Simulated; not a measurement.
# WI, PBE: a self-consistent calculation at fixed positions

Program: an electronic-structure code (development build), plane waves with its own PAW datasets. The cell is a crystal's, with a point defect. It was generated, and needn't be a real material.

## Input

Lengths are in Å, energies in eV and positions fractional. Keys for the starting density, mixing and convergence are left out.

```yaml
crystal:
  lattice:
    - [-0.095873, 3.22681, 2.978512]
    - [2.936029, 0.046112, 2.836527]
    - [3.037325, 3.18612, -0.055184]
  atoms:
    - { symbol: W, position: [0.971024, 0.946397, 0.020462] }
    - { symbol: I, position: [0.549891, 0.493836, 0.462205] }
kpoints:
  mp_grid: { grid: [5, 5, 5], shift: [0.0, 0.0, 0.5] }
magnetization:
  spin_polarized: false
scf:
  occupations: { method: fermi_dirac }
  lower_state_search: "off"
hamiltonian:
  pseudopotentials: { kind: paw }
  xc: pbe
basis:
  ecutwfc: 420
```

## Result

- Free energy: -17892.4875 eV per cell, -8946.2438 eV per atom (its zero depends on the PAW datasets)
- Energy extrapolated to zero smearing: -17892.4041 eV per cell
- Valence electrons: 31
- k-points at the start of the run: 63
- Spin: not polarised

Electrons near each atom are the smooth valence density's integral over a sphere (radii in Å: W 1.40, I 1.40). The spheres may overlap, only waves up to 11 Å⁻¹ are summed, and the values aren't ionic charges.

| Atom | Electrons |
|---|---|
| W 1 | 12.13 |
| I 2 | 15.09 |

Long-wave Fourier components of the smooth valence density, as its integral over the cell times exp(-iG·r), in electrons:

| h k l | d, Å | Re | Im |
|---|---|---|---|
| 1 0 0 | 3.628 | -2.37 | 5.25 |
| 0 0 1 | 3.565 | -2.52 | -3.87 |
| 1 1 1 | 3.469 | -3.41 | 3.71 |
| 0 1 0 | 3.401 | -3.22 | 2.38 |
| 1 0 1 | 3.182 | 18.2 | -0.38 |
| 0 1 1 | 3.030 | 16.9 | 4.26 |
| 1 1 0 | 2.929 | 15.5 | 0.92 |
| 1 1 2 | 2.198 | 11.7 | 2.68 |
| 1 -1 0 | 2.191 | 11.5 | -3.23 |
| 2 1 1 | 2.187 | 10.7 | 0.07 |
| 1 0 -1 | 2.179 | 10.5 | -2.32 |
| 0 1 -1 | 2.125 | 10.8 | 0.65 |
| 1 2 1 | 2.040 | 9.73 | 2.79 |
| 2 0 1 | 1.922 | -2.14 | 3.24 |

This state isn't known to be the ground state.
